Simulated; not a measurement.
# Os2Pd2, PBE: a self-consistent calculation at fixed positions

Program: an electronic-structure code (development build), plane waves with its own PAW datasets. The cell is a known structure type with other elements put in, at an estimated volume. It was generated, and needn't be a real material.

## Input

Lengths are in Å, energies in eV and positions fractional. Keys for the starting density, mixing and convergence are left out.

```yaml
crystal:
  lattice:
    - [3.790464, 0.0, 0.0]
    - [0.0, 3.790464, 0.0]
    - [0.0, 0.0, 3.265903]
  atoms:
    - { symbol: Os, position: [0.0, 0.0, 0.0] }
    - { symbol: Pd, position: [0.0, 0.5, 0.5] }
    - { symbol: Pd, position: [0.5, 0.0, 0.5] }
    - { symbol: Os, position: [0.5, 0.5, 0.0] }
kpoints:
  mp_grid: { grid: [5, 5, 6], shift: [0.5, 0.5, 0.0] }
magnetization:
  spin_polarized: false
scf:
  occupations: { method: methfessel_paxton, width: 0.0343 }
  lower_state_search: "off"
hamiltonian:
  pseudopotentials: { kind: paw }
  xc: pbe
basis:
  ecutwfc: 420
```

## Result

- Free energy: -36709.1782 eV per cell, -9177.2945 eV per atom (its zero depends on the PAW datasets)
- Energy extrapolated to zero smearing: -36709.1784 eV per cell
- Valence electrons: 68
- k-points at the start of the run: 24
- Spin: not polarised

Electrons near each atom are the smooth valence density's integral over a sphere (radii in Å: Os 1.40, Pd 1.40). The spheres may overlap, only waves up to 11 Å⁻¹ are summed, and the values aren't ionic charges.

| Atom | Electrons |
|---|---|
| Os 1 | 15.62 |
| Pd 2 | 18.44 |
| Pd 3 | 18.44 |
| Os 4 | 15.62 |

Long-wave Fourier components of the smooth valence density, as its integral over the cell times exp(-iG·r), in electrons:

| h k l | d, Å | Re | Im |
|---|---|---|---|
| 0 0 1 | 3.266 | -4.97 | 0.00 |
| 1 1 0 | 2.680 | -5.03 | 0.00 |
| 1 -1 0 | 2.680 | -5.03 | 0.00 |
| 1 1 1 | 2.072 | 26.4 | 0.00 |
| 1 1 -1 | 2.072 | 26.4 | 0.00 |
| 1 -1 1 | 2.072 | 26.4 | 0.00 |
| 1 -1 -1 | 2.072 | 26.4 | 0.00 |
| 0 2 0 | 1.895 | 22.7 | 0.00 |
| 2 0 0 | 1.895 | 22.7 | 0.00 |
| 0 2 1 | 1.639 | -3.73 | 0.00 |
| 0 2 -1 | 1.639 | -3.73 | 0.00 |
| 2 0 1 | 1.639 | -3.73 | 0.00 |
| 2 0 -1 | 1.639 | -3.73 | 0.00 |
| 0 0 2 | 1.633 | 16.9 | 0.00 |

This state isn't known to be the ground state.
